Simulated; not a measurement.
# LaAs, r2SCAN: a self-consistent calculation at fixed positions

Program: an electronic-structure code (development build), plane waves with its own PAW datasets. The cell is a known structure type with other elements put in, then strained and with its atoms displaced. It was generated, and needn't be a real material.

## Input

Lengths are in Å, energies in eV and positions fractional. Keys for the starting density, mixing and convergence are left out.

```yaml
crystal:
  lattice:
    - [0.004785, 2.998039, 2.993598]
    - [3.000496, -0.003337, 3.00172]
    - [2.995083, 3.000748, 0.002076]
  atoms:
    - { symbol: La, position: [0.008344, 0.009731, 0.974367] }
    - { symbol: As, position: [0.50963, 0.504075, 0.483878] }
kpoints:
  mp_grid: { grid: [5, 5, 5], shift: [0.5, 0.5, 0.0] }
magnetization:
  spin_polarized: false
scf:
  occupations: { method: gaussian, width: 0.0152 }
  lower_state_search: "off"
hamiltonian:
  pseudopotentials: { kind: paw }
  xc: r2scan
basis:
  ecutwfc: 500
```

## Result

- Free energy: -11132.7961 eV per cell, -5566.3980 eV per atom (its zero depends on the PAW datasets)
- Energy extrapolated to zero smearing: -11132.7961 eV per cell
- Valence electrons: 26
- k-points at the start of the run: 63
- Spin: not polarised

Electrons near each atom are the smooth valence density's integral over a sphere (radii in Å: La 1.40, As 1.40). The spheres may overlap, only waves up to 11 Å⁻¹ are summed, and the values aren't ionic charges.

| Atom | Electrons |
|---|---|
| La 1 | 8.22 |
| As 2 | 14.34 |

Long-wave Fourier components of the smooth valence density, as its integral over the cell times exp(-iG·r), in electrons:

| h k l | d, Å | Re | Im |
|---|---|---|---|
| 0 1 0 | 3.468 | -6.15 | -0.02 |
| 1 1 1 | 3.463 | -6.15 | 0.07 |
| 0 0 1 | 3.460 | -6.16 | -0.32 |
| 1 0 0 | 3.455 | -6.13 | 0.41 |
| 1 0 1 | 3.001 | 14.1 | 0.84 |
| 1 1 0 | 2.997 | 14.1 | -1.32 |
| 0 1 1 | 2.995 | 14.1 | 1.16 |
| 0 1 -1 | 2.123 | 9.18 | -1.34 |
| 1 2 1 | 2.122 | 9.29 | -0.10 |
| 1 -1 0 | 2.120 | 9.26 | -0.24 |
| 1 1 2 | 2.120 | 9.18 | 1.24 |
| 2 1 1 | 2.118 | 9.25 | -0.35 |
| 1 0 -1 | 2.115 | 9.10 | -1.58 |
| 1 -1 1 | 1.811 | -5.43 | -0.26 |

This state isn't known to be the ground state.
